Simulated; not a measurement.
# Gd2Co4B4, PBE +U: a self-consistent calculation at fixed positions

Program: an electronic-structure code (development build), plane waves with its own PAW datasets. The cell matches entry 1510994 of the Crystallography Open Database, at 0.967 times its volume per atom.

## Input

Lengths are in Å, energies in eV and positions fractional. Keys for the starting density, mixing and convergence are left out.

```yaml
crystal:
  lattice:
    - [0.0, 0.0, 9.29669816]
    - [3.54164639, 0.0, 0.0]
    - [0.0, 3.54164639, 0.0]
  atoms:
    - { symbol: Gd, position: [0.0, 0.0, 0.0], spin: 7.0 }
    - { symbol: Gd, position: [0.5, 0.5, 0.5], spin: -7.0 }
    - { symbol: Co, position: [0.25, 0.0, 0.5], spin: 3.0 }
    - { symbol: Co, position: [0.75, 0.5, 0.0], spin: -3.0 }
    - { symbol: Co, position: [0.25, 0.5, 0.0], spin: 3.0 }
    - { symbol: Co, position: [0.75, 0.0, 0.5], spin: -3.0 }
    - { symbol: B, position: [0.375, 0.0, 0.0] }
    - { symbol: B, position: [0.875, 0.5, 0.5] }
    - { symbol: B, position: [0.125, 0.5, 0.5] }
    - { symbol: B, position: [0.625, 0.0, 0.0] }
kpoints:
  mp_grid: { grid: [2, 5, 5], shift: [0.0, 0.0, 0.0] }
magnetization:
  spin_polarized: true
scf:
  occupations: { method: fermi_dirac, width: 0.0331 }
hamiltonian:
  pseudopotentials: { kind: paw }
  xc: pbe
  hubbard:
    projectors: all-electron-ortho-atomic
    sites:
      - { species: Co, l: d, u_eff: 6.89 }
      - { species: Gd, l: f, u_eff: 7.2 }
basis:
  ecutwfc: 420
```

## Result

- Free energy: -39778.0156 eV per cell, -3977.8016 eV per atom (its zero depends on the PAW datasets)
- Energy extrapolated to zero smearing: -39778.0071 eV per cell
- Valence electrons: 116
- k-points at the start of the run: 26 (the crystal's symmetry wasn't imposed)
- Spin: collinear
- Total spin moment of the cell: about 0.0 μB

Electrons near each atom are the smooth valence density's integral over a sphere (radii in Å: Gd 1.40, Co 1.39, B 1.15). The spheres may overlap, only waves up to 11 Å⁻¹ are summed, and the values aren't ionic charges. The spin moments are the program's own, from other spheres that don't overlap.

| Atom | Electrons | Spin moment, μB |
|---|---|---|
| Gd 1 | 15.84 | 7.03 |
| Gd 2 | 15.84 | -7.03 |
| Co 3 | 17.23 | 1.68 |
| Co 4 | 17.23 | -1.68 |
| Co 5 | 17.22 | 1.70 |
| Co 6 | 17.22 | -1.70 |
| B 7 | 2.89 | -0.14 |
| B 8 | 2.89 | 0.14 |
| B 9 | 2.89 | -0.17 |
| B 10 | 2.89 | 0.17 |

Long-wave Fourier components of the smooth valence density, as its integral over the cell times exp(-iG·r), in electrons:

| h k l | d, Å | Re | Im |
|---|---|---|---|
| 2 0 0 | 4.648 | -31.5 | -0.02 |
| 1 0 1 | 3.310 | 18.0 | 0.02 |
| 1 0 -1 | 3.310 | 18.0 | 0.02 |
| 1 1 0 | 3.310 | 17.9 | -0.01 |
| 1 -1 0 | 3.310 | 18.1 | 0.01 |
| 0 1 1 | 2.504 | -24.2 | 0.00 |
| 0 1 -1 | 2.504 | -24.2 | 0.00 |
| 3 0 1 | 2.332 | 18.4 | 0.00 |
| 3 0 -1 | 2.332 | 18.4 | 0.00 |
| 3 1 0 | 2.332 | 18.4 | 0.02 |
| 3 -1 0 | 2.332 | 18.3 | -0.01 |
| 4 0 0 | 2.324 | 55.5 | -0.01 |
| 2 1 1 | 2.205 | 56.3 | 0.00 |
| 2 1 -1 | 2.205 | 56.3 | 0.00 |

A later search on this cell and these settings reached a lower state, so the state above isn't the ground state.
